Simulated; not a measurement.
# CeB6, r2SCAN: a self-consistent calculation at fixed positions

Program: an electronic-structure code (development build), plane waves with its own PAW datasets. The cell matches entry 2104216 of the Crystallography Open Database, at 0.965 times its volume per atom.

## Input

Lengths are in Å, energies in eV and positions fractional. Keys for the starting density, mixing and convergence are left out.

```yaml
crystal:
  lattice:
    - [4.10016161, 0.0, 0.0]
    - [0.0, 4.10016161, 0.0]
    - [0.0, 0.0, 4.10016161]
  atoms:
    - { symbol: Ce, position: [0.5, 0.5, 0.5] }
    - { symbol: B, position: [0.0, 0.0, 0.3019] }
    - { symbol: B, position: [0.0, 0.0, 0.6981] }
    - { symbol: B, position: [0.3019, 0.0, 0.0] }
    - { symbol: B, position: [0.6981, 0.0, 0.0] }
    - { symbol: B, position: [0.0, 0.3019, 0.0] }
    - { symbol: B, position: [0.0, 0.6981, 0.0] }
kpoints:
  mp_grid: { grid: [5, 5, 5], shift: [0.0, 0.0, 0.0] }
magnetization:
  spin_polarized: true
scf:
  occupations: { method: tetrahedron }
hamiltonian:
  pseudopotentials: { kind: paw }
  xc: r2scan
basis:
  ecutwfc: 500
```

## Result

- Free energy: -7533.1716 eV per cell, -1076.1674 eV per atom (its zero depends on the PAW datasets)
- Valence electrons: 30
- k-points at the start of the run: 63 (the crystal's symmetry wasn't imposed)
- Spin: collinear
- Total spin moment of the cell: about -1.0 μB

Electrons near each atom are the smooth valence density's integral over a sphere (radii in Å: Ce 1.40, B 1.15). The spheres may overlap, only waves up to 11 Å⁻¹ are summed, and the values aren't ionic charges. The spin moments are the program's own, from other spheres that don't overlap.

| Atom | Electrons | Spin moment, μB |
|---|---|---|
| Ce 1 | 9.31 | -0.96 |
| B 2 | 3.68 | 0.00 |
| B 3 | 3.68 | 0.00 |
| B 4 | 3.68 | 0.00 |
| B 5 | 3.68 | 0.00 |
| B 6 | 3.68 | 0.00 |
| B 7 | 3.68 | 0.00 |

Long-wave Fourier components of the smooth valence density, as its integral over the cell times exp(-iG·r), in electrons:

| h k l | d, Å | Re | Im |
|---|---|---|---|
| 0 0 1 | 4.100 | -0.09 | 0.00 |
| 0 1 0 | 4.100 | -0.09 | 0.00 |
| 1 0 0 | 4.100 | -0.09 | 0.00 |
| 0 1 1 | 2.899 | 5.24 | 0.00 |
| 0 1 -1 | 2.899 | 5.24 | 0.00 |
| 1 0 1 | 2.899 | 5.24 | 0.00 |
| 1 0 -1 | 2.899 | 5.24 | 0.00 |
| 1 1 0 | 2.899 | 5.24 | 0.00 |
| 1 -1 0 | 2.899 | 5.24 | 0.00 |
| 1 1 1 | 2.367 | -4.66 | 0.00 |
| 1 1 -1 | 2.367 | -4.63 | 0.00 |
| 1 -1 1 | 2.367 | -4.63 | 0.00 |
| 1 -1 -1 | 2.367 | -4.63 | 0.00 |
| 0 0 2 | 2.050 | 3.21 | 0.00 |

This state isn't known to be the ground state. An open f shell has many self-consistent states, and a run often ends in a higher one.
